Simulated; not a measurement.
# CuEr, PBE +U: a self-consistent calculation at fixed positions

Program: an electronic-structure code (development build), plane waves with its own PAW datasets. The cell matches entry 1524956 of the Crystallography Open Database, at 1.042 times its volume per atom.

## Input

Lengths are in Å, energies in eV and positions fractional. Keys for the starting density, mixing and convergence are left out.

```yaml
crystal:
  lattice:
    - [3.47187469, 0.0, 0.0]
    - [0.0, 3.47187469, 0.0]
    - [0.0, 0.0, 3.47187469]
  atoms:
    - { symbol: Cu, position: [0.0, 0.0, 0.0], spin: 1.0 }
    - { symbol: Er, position: [0.5, 0.5, 0.5], spin: 3.0 }
kpoints:
  mp_grid: { grid: [5, 5, 5], shift: [0.5, 0.5, 0.5] }
magnetization:
  spin_polarized: true
scf:
  occupations: { method: fermi_dirac, width: 0.0383 }
hamiltonian:
  pseudopotentials: { kind: paw }
  xc: pbe
  hubbard:
    projectors: all-electron-ortho-atomic
    sites: [{ species: Er, l: f, u_eff: 2.99 }]
basis:
  ecutwfc: 420
```

## Result

- Free energy: -18712.3289 eV per cell, -9356.1645 eV per atom (its zero depends on the PAW datasets)
- Energy extrapolated to zero smearing: -18712.3182 eV per cell
- Valence electrons: 41
- k-points at the start of the run: 63 (the crystal's symmetry wasn't imposed)
- Spin: collinear
- Total spin moment of the cell: about 2.9 μB

Electrons near each atom are the smooth valence density's integral over a sphere (radii in Å: Cu 1.40, Er 1.40). The spheres may overlap, only waves up to 11 Å⁻¹ are summed, and the values aren't ionic charges. The spin moments are the program's own, from other spheres that don't overlap.

| Atom | Electrons | Spin moment, μB |
|---|---|---|
| Cu 1 | 18.41 | 0.06 |
| Er 2 | 19.89 | 2.75 |

Eigenvalues of the Hubbard occupation matrices (spin up; spin down):

- Er 2 4f: 1.00 1.00 1.00 1.00 1.00 1.00 1.00; 0.01 0.01 0.33 1.00 1.00 1.00 1.00

Long-wave Fourier components of the smooth valence density, as its integral over the cell times exp(-iG·r), in electrons:

| h k l | d, Å | Re | Im |
|---|---|---|---|
| 0 0 1 | 3.472 | -0.24 | 0.00 |
| 0 1 0 | 3.472 | -0.23 | 0.00 |
| 1 0 0 | 3.472 | -0.23 | 0.00 |
| 0 1 1 | 2.455 | 25.5 | 0.00 |
| 0 1 -1 | 2.455 | 25.5 | 0.00 |
| 1 0 1 | 2.455 | 25.5 | 0.00 |
| 1 0 -1 | 2.455 | 25.5 | 0.00 |
| 1 1 0 | 2.455 | 25.5 | 0.00 |
| 1 -1 0 | 2.455 | 25.5 | 0.00 |
| 1 1 1 | 2.005 | 1.04 | 0.00 |
| 1 1 -1 | 2.005 | 1.04 | 0.00 |
| 1 -1 1 | 2.005 | 1.04 | 0.00 |
| 1 -1 -1 | 2.005 | 1.04 | 0.00 |
| 0 0 2 | 1.736 | 18.5 | 0.00 |

This state isn't known to be the ground state. An open f shell has many self-consistent states, and a run often ends in a higher one.
